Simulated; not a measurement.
# F6Rb3Y, PBE: a self-consistent calculation at fixed positions

Program: an electronic-structure code (development build), plane waves with its own PAW datasets. The cell matches entry 1529659 of the Crystallography Open Database, at 0.980 times its volume per atom.

## Input

Lengths are in Å, energies in eV and positions fractional. Keys for the starting density, mixing and convergence are left out.

```yaml
crystal:
  lattice:
    - [0.0, 6.506507, 0.0]
    - [6.506507, 0.0, 0.0]
    - [3.253254, 3.253254, -4.668792]
  atoms:
    - { symbol: F, position: [0.21, 0.21, 0.58] }
    - { symbol: F, position: [0.79, 0.79, 0.42] }
    - { symbol: Rb, position: [0.75, 0.25, 0.5] }
    - { symbol: Rb, position: [0.25, 0.75, 0.5] }
    - { symbol: Rb, position: [0.5, 0.5, 0.0] }
    - { symbol: F, position: [0.0, 0.29, 0.0] }
    - { symbol: F, position: [0.29, 0.0, 0.0] }
    - { symbol: F, position: [1.0, 0.71, 0.0] }
    - { symbol: F, position: [0.71, 1.0, 0.0] }
    - { symbol: "Y", position: [0.0, 0.0, 0.0] }
kpoints:
  mp_grid: { grid: [4, 4, 4], shift: [0.0, 0.0, 0.5] }
magnetization:
  spin_polarized: false
scf:
  occupations: { method: fermi_dirac }
  lower_state_search: "off"
hamiltonian:
  pseudopotentials: { kind: paw }
  xc: pbe
basis:
  ecutwfc: 420
```

## Result

- Free energy: -18512.1275 eV per cell, -1851.2128 eV per atom (its zero depends on the PAW datasets)
- Energy extrapolated to zero smearing: -18512.1275 eV per cell
- Valence electrons: 80
- k-points at the start of the run: 11
- Spin: not polarised

Electrons near each atom are the smooth valence density's integral over a sphere (radii in Å: F 0.96, Rb 1.40, Y 1.40). The spheres may overlap, only waves up to 11 Å⁻¹ are summed, and the values aren't ionic charges.

| Atom | Electrons |
|---|---|
| F 1 | 6.78 |
| F 2 | 6.78 |
| Rb 3 | 7.48 |
| Rb 4 | 7.48 |
| Rb 5 | 7.45 |
| F 6 | 6.82 |
| F 7 | 6.82 |
| F 8 | 6.82 |
| F 9 | 6.82 |
| Y 10 | 10.80 |

Long-wave Fourier components of the smooth valence density, as its integral over the cell times exp(-iG·r), in electrons:

| h k l | d, Å | Re | Im |
|---|---|---|---|
| 0 1 0 | 5.338 | 14.9 | 0.00 |
| 0 1 1 | 5.338 | 14.9 | 0.00 |
| 1 0 1 | 5.338 | 14.9 | 0.00 |
| 1 0 0 | 5.338 | 14.9 | 0.00 |
| 0 0 1 | 4.669 | 16.2 | 0.00 |
| 1 1 1 | 4.601 | 7.87 | 0.00 |
| 1 -1 0 | 4.601 | 7.87 | 0.00 |
| 1 1 2 | 3.277 | 3.80 | 0.00 |
| 1 -1 1 | 3.277 | 3.80 | 0.00 |
| 1 1 0 | 3.277 | 3.80 | 0.00 |
| 1 -1 -1 | 3.277 | 3.80 | 0.00 |
| 0 2 1 | 3.253 | 32.9 | 0.00 |
| 2 0 1 | 3.253 | 32.9 | 0.00 |
| 0 1 2 | 2.808 | 1.95 | 0.00 |

This state isn't known to be the ground state.
